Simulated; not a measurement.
# Y2S6Ag2K2, r2SCAN with spin-orbit coupling: a self-consistent calculation at fixed positions

Program: an electronic-structure code (development build), plane waves with its own PAW datasets. The cell is a known structure type with other elements put in, at an estimated volume. It was generated, and needn't be a real material.

## Input

Lengths are in Å, energies in eV and positions fractional. Keys for the starting density, mixing and convergence are left out.

```yaml
crystal:
  lattice:
    - [4.122393, 0.0, 0.0]
    - [2.061196, -6.82203, 0.0]
    - [0.0, 0.0, -10.343423]
  atoms:
    - { symbol: "Y", position: [0.0, 0.0, 0.0] }
    - { symbol: "Y", position: [0.0, 0.0, 0.5] }
    - { symbol: S, position: [0.63717, 0.72566, 0.95087] }
    - { symbol: S, position: [0.36283, 0.27434, 0.45087] }
    - { symbol: S, position: [0.36283, 0.27434, 0.04913] }
    - { symbol: S, position: [0.63717, 0.72566, 0.54913] }
    - { symbol: Ag, position: [0.53155, 0.9369, 0.75] }
    - { symbol: Ag, position: [0.46845, 0.0631, 0.25] }
    - { symbol: S, position: [0.0787, 0.8426, 0.25] }
    - { symbol: S, position: [0.9213, 0.1574, 0.75] }
    - { symbol: K, position: [0.24967, 0.50066, 0.75] }
    - { symbol: K, position: [0.75033, 0.49934, 0.25] }
kpoints:
  mp_grid: { grid: [5, 3, 2], shift: [0.0, 0.5, 0.0] }
magnetization:
  noncollinear: true
  spin_orbit: true
scf:
  occupations: { method: fermi_dirac }
hamiltonian:
  pseudopotentials: { kind: paw_fr }
  xc: r2scan
basis:
  ecutwfc: 500
```

## Result

- Free energy: -31435.6857 eV per cell, -2619.6405 eV per atom (its zero depends on the PAW datasets)
- Energy extrapolated to zero smearing: -31435.5350 eV per cell
- Valence electrons: 114
- k-points at the start of the run: 16
- Spin: spinor wavefunctions, with every site's spin moment under 0.01 μB

Electrons near each atom are the smooth valence density's integral over a sphere (radii in Å: Y 1.40, S 1.32, Ag 1.40, K 1.40). The spheres may overlap, only waves up to 11 Å⁻¹ are summed, and the values aren't ionic charges.

| Atom | Electrons |
|---|---|
| Y 1 | 8.74 |
| Y 2 | 8.74 |
| S 3 | 5.27 |
| S 4 | 5.27 |
| S 5 | 5.27 |
| S 6 | 5.27 |
| Ag 7 | 18.13 |
| Ag 8 | 18.13 |
| S 9 | 5.35 |
| S 10 | 5.35 |
| K 11 | 7.84 |
| K 12 | 7.84 |

Long-wave Fourier components of the smooth valence density, as its integral over the cell times exp(-iG·r), in electrons:

| h k l | d, Å | Re | Im |
|---|---|---|---|
| 0 1 0 | 6.822 | 37.1 | 0.00 |
| 0 1 1 | 5.695 | -10.7 | 0.00 |
| 0 1 -1 | 5.695 | 10.7 | 0.00 |
| 0 0 2 | 5.172 | -24.6 | 0.00 |
| 0 1 2 | 4.121 | -7.49 | 0.00 |
| 0 1 -2 | 4.121 | -7.49 | 0.00 |
| 1 0 0 | 3.946 | -18.8 | 0.00 |
| 1 1 0 | 3.946 | -18.8 | 0.00 |
| 1 0 1 | 3.687 | -0.48 | 0.00 |
| 1 0 -1 | 3.687 | 0.48 | 0.00 |
| 1 1 1 | 3.687 | 0.48 | 0.00 |
| 1 1 -1 | 3.687 | -0.48 | 0.00 |
| 0 2 0 | 3.411 | 27.5 | 0.00 |
| 0 2 1 | 3.239 | -12.2 | 0.00 |

This state isn't known to be the ground state.
